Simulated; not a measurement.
# F2Cl2Ti2, PBE with spin-orbit coupling: a self-consistent calculation at fixed positions

Program: an electronic-structure code (development build), plane waves with its own PAW datasets. The cell is a known structure type with other elements put in, at an estimated volume. It was generated, and needn't be a real material.

## Input

Lengths are in Å, energies in eV and positions fractional. Keys for the starting density, mixing and convergence are left out.

```yaml
crystal:
  lattice:
    - [3.816953, 0.0, 0.0]
    - [0.0, 3.388478, 0.0]
    - [0.0, 0.0, 8.110773]
  atoms:
    - { symbol: F, position: [0.75, 0.75, 0.9446] }
    - { symbol: F, position: [0.25, 0.25, 0.0554] }
    - { symbol: Cl, position: [0.25, 0.25, 0.66804] }
    - { symbol: Cl, position: [0.75, 0.75, 0.33196] }
    - { symbol: Ti, position: [0.25, 0.75, 0.88068], spin: 1, spin_axis: [0.0, 0.0, 1.0] }
    - { symbol: Ti, position: [0.75, 0.25, 0.11932], spin: -1, spin_axis: [0.0, 0.0, 1.0] }
kpoints:
  mp_grid: { grid: [5, 5, 3], shift: [0.0, 0.0, 0.5] }
magnetization:
  noncollinear: true
  spin_orbit: true
scf:
  occupations: { method: fermi_dirac, width: 0.011 }
hamiltonian:
  pseudopotentials: { kind: paw_fr }
  xc: pbe
basis:
  ecutwfc: 420
```

## Result

- Free energy: -8780.3690 eV per cell, -1463.3948 eV per atom (its zero depends on the PAW datasets)
- Energy extrapolated to zero smearing: -8780.3683 eV per cell
- Valence electrons: 52
- k-points at the start of the run: 22
- Spin: spinor wavefunctions
- Total spin moment of the cell: about (0.0, 0.0, 0.0) μB

Electrons near each atom are the smooth valence density's integral over a sphere (radii in Å: F 0.96, Cl 1.28, Ti 1.40). The spheres may overlap, only waves up to 11 Å⁻¹ are summed, and the values aren't ionic charges. The spin moments are the program's own, under a smooth weight round each atom that overlaps its neighbours', so an atom can show some of a neighbour's spin and they needn't add up to the total.

| Atom | Electrons | Spin moment (x, y, z), μB |
|---|---|---|
| F 1 | 6.82 | 0.00, 0.00, 0.09 |
| F 2 | 6.82 | 0.00, 0.00, -0.09 |
| Cl 3 | 6.26 | 0.00, 0.00, 0.05 |
| Cl 4 | 6.26 | 0.00, 0.00, -0.05 |
| Ti 5 | 11.31 | 0.00, 0.00, 1.34 |
| Ti 6 | 11.31 | 0.00, 0.00, -1.34 |

Long-wave Fourier components of the smooth valence density, as its integral over the cell times exp(-iG·r), in electrons:

| h k l | d, Å | Re | Im |
|---|---|---|---|
| 0 0 1 | 8.111 | 22.4 | 0.00 |
| 0 0 2 | 4.055 | 5.50 | 0.00 |
| 1 0 1 | 3.454 | 14.5 | 0.00 |
| 1 0 -1 | 3.454 | -14.5 | 0.00 |
| 0 1 1 | 3.127 | -7.51 | 0.00 |
| 0 1 -1 | 3.127 | 7.51 | 0.00 |
| 1 0 2 | 2.780 | 2.01 | 0.00 |
| 1 0 -2 | 2.780 | -2.01 | 0.00 |
| 0 0 3 | 2.704 | 2.54 | 0.00 |
| 0 1 2 | 2.600 | -24.1 | 0.00 |
| 0 1 -2 | 2.600 | 24.1 | 0.00 |
| 1 1 0 | 2.534 | -2.23 | 0.00 |
| 1 -1 0 | 2.534 | 2.23 | 0.00 |
| 1 1 1 | 2.419 | 2.34 | 0.00 |

This state isn't known to be the ground state.
